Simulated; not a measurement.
# C2H6, PBE: a self-consistent calculation at fixed positions

Program: an electronic-structure code (development build), plane waves with its own PAW datasets. The system is an isolated atom, molecule or cluster in a periodic box.

## Input

Lengths are in Å, energies in eV and positions fractional. Keys for the starting density, mixing and convergence are left out.

```yaml
crystal:
  lattice:
    - [13.965323, 0.0, 0.0]
    - [0.0, 14.802406, 0.0]
    - [0.0, 0.0, 13.633146]
  atoms:
    - { symbol: C, position: [0.473420809, 0.457655322, 0.497496275] }
    - { symbol: C, position: [0.523394383, 0.54180816, 0.506483602] }
    - { symbol: H, position: [0.540225953, 0.403285058, 0.476103818] }
    - { symbol: H, position: [0.442860021, 0.43928493, 0.561529581] }
    - { symbol: H, position: [0.427458016, 0.453729438, 0.443737934] }
    - { symbol: H, position: [0.572541984, 0.540302434, 0.562126798] }
    - { symbol: H, position: [0.45894246, 0.596714942, 0.519535543] }
    - { symbol: H, position: [0.563075525, 0.556620691, 0.437873202] }
kpoints:
  mp_grid: { grid: [1, 1, 1], shift: [0.0, 0.0, 0.0] }
magnetization:
  spin_polarized: false
scf:
  occupations: { method: methfessel_paxton, width: 0.0297 }
  lower_state_search: "off"
hamiltonian:
  pseudopotentials: { kind: paw }
  xc: pbe
basis:
  ecutwfc: 420
```

## Result

- Free energy: -597.5170 eV per cell, -74.6896 eV per atom (its zero depends on the PAW datasets)
- Energy extrapolated to zero smearing: -597.5170 eV per cell
- Valence electrons: 14
- k-points at the start of the run: 1
- Spin: not polarised

Electrons near each atom are the smooth valence density's integral over a sphere (radii in Å: C 1.06, H 0.66). The spheres may overlap, only waves up to 11 Å⁻¹ are summed, and the values aren't ionic charges.

| Atom | Electrons |
|---|---|
| C 1 | 4.83 |
| C 2 | 4.69 |
| H 3 | 0.71 |
| H 4 | 0.99 |
| H 5 | 1.04 |
| H 6 | 0.97 |
| H 7 | 0.74 |
| H 8 | 0.86 |

Long-wave Fourier components of the smooth valence density, as its integral over the cell times exp(-iG·r), in electrons:

| h k l | d, Å | Re | Im |
|---|---|---|---|
| 0 1 0 | 14.802 | -12.9 | -0.07 |
| 1 0 0 | 13.965 | -13.2 | -0.04 |
| 0 0 1 | 13.633 | -13.4 | 0.10 |
| 1 1 0 | 10.158 | 11.6 | 0.10 |
| 1 -1 0 | 10.158 | 12.7 | -0.03 |
| 0 1 1 | 10.028 | 12.2 | -0.03 |
| 0 1 -1 | 10.028 | 12.4 | 0.17 |
| 1 0 1 | 9.755 | 12.6 | -0.05 |
| 1 0 -1 | 9.755 | 12.6 | 0.15 |
| 1 1 1 | 8.146 | -11.0 | -0.02 |
| 1 1 -1 | 8.146 | -11.3 | -0.20 |
| 1 -1 1 | 8.146 | -12.2 | 0.12 |
| 1 -1 -1 | 8.146 | -12.0 | -0.08 |
| 0 2 0 | 7.401 | 9.88 | 0.12 |

This state isn't known to be the ground state.
